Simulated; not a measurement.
# TlCs2Na6Bi, r2SCAN: a self-consistent calculation at fixed positions

Program: an electronic-structure code (development build), plane waves with its own PAW datasets. The cell is a known structure type with other elements put in, at an estimated volume. It was generated, and needn't be a real material.

## Input

Lengths are in Å, energies in eV and positions fractional. Keys for the starting density, mixing and convergence are left out.

```yaml
crystal:
  lattice:
    - [0.0, 5.258151, 5.258151]
    - [5.258151, 0.0, 5.258151]
    - [5.258151, 5.258151, 0.0]
  atoms:
    - { symbol: Tl, position: [0.5, 0.5, 0.5] }
    - { symbol: Cs, position: [0.25, 0.25, 0.25] }
    - { symbol: Cs, position: [0.75, 0.75, 0.75] }
    - { symbol: Na, position: [0.77, 0.23, 0.23] }
    - { symbol: Na, position: [0.23, 0.77, 0.23] }
    - { symbol: Na, position: [0.23, 0.77, 0.77] }
    - { symbol: Na, position: [0.77, 0.23, 0.77] }
    - { symbol: Na, position: [0.23, 0.23, 0.77] }
    - { symbol: Na, position: [0.77, 0.77, 0.23] }
    - { symbol: Bi, position: [0.0, 0.0, 0.0] }
kpoints:
  mp_grid: { grid: [3, 3, 3], shift: [0.0, 0.0, 0.0] }
magnetization:
  spin_polarized: false
scf:
  occupations: { method: fermi_dirac }
  lower_state_search: "off"
hamiltonian:
  pseudopotentials: { kind: paw }
  xc: r2scan
basis:
  ecutwfc: 500
```

## Result

- Free energy: -44168.7729 eV per cell, -4416.8773 eV per atom (its zero depends on the PAW datasets)
- Energy extrapolated to zero smearing: -44168.7478 eV per cell
- Valence electrons: 100
- k-points at the start of the run: 4
- Spin: not polarised

Electrons near each atom are the smooth valence density's integral over a sphere (radii in Å: Tl 1.40, Cs 1.40, Na 1.40, Bi 1.40). The spheres may overlap, only waves up to 11 Å⁻¹ are summed, and the values aren't ionic charges.

| Atom | Electrons |
|---|---|
| Tl 1 | 11.45 |
| Cs 2 | 6.69 |
| Cs 3 | 6.69 |
| Na 4 | 8.60 |
| Na 5 | 8.60 |
| Na 6 | 8.60 |
| Na 7 | 8.60 |
| Na 8 | 8.60 |
| Na 9 | 8.60 |
| Bi 10 | 13.48 |

Long-wave Fourier components of the smooth valence density, as its integral over the cell times exp(-iG·r), in electrons:

| h k l | d, Å | Re | Im |
|---|---|---|---|
| 0 0 1 | 6.072 | 7.62 | 0.00 |
| 0 1 0 | 6.072 | 7.62 | 0.00 |
| 1 0 0 | 6.072 | 7.62 | 0.00 |
| 1 1 1 | 6.072 | 7.62 | 0.00 |
| 0 1 1 | 5.258 | 27.2 | 0.00 |
| 1 0 1 | 5.258 | 27.2 | 0.00 |
| 1 1 0 | 5.258 | 27.2 | 0.00 |
| 0 1 -1 | 3.718 | 13.4 | 0.00 |
| 1 0 -1 | 3.718 | 13.4 | 0.00 |
| 1 1 2 | 3.718 | 13.4 | 0.00 |
| 1 2 1 | 3.718 | 13.4 | 0.00 |
| 1 -1 0 | 3.718 | 13.4 | 0.00 |
| 2 1 1 | 3.718 | 13.4 | 0.00 |
| 0 1 2 | 3.171 | -0.29 | 0.00 |

This state isn't known to be the ground state.
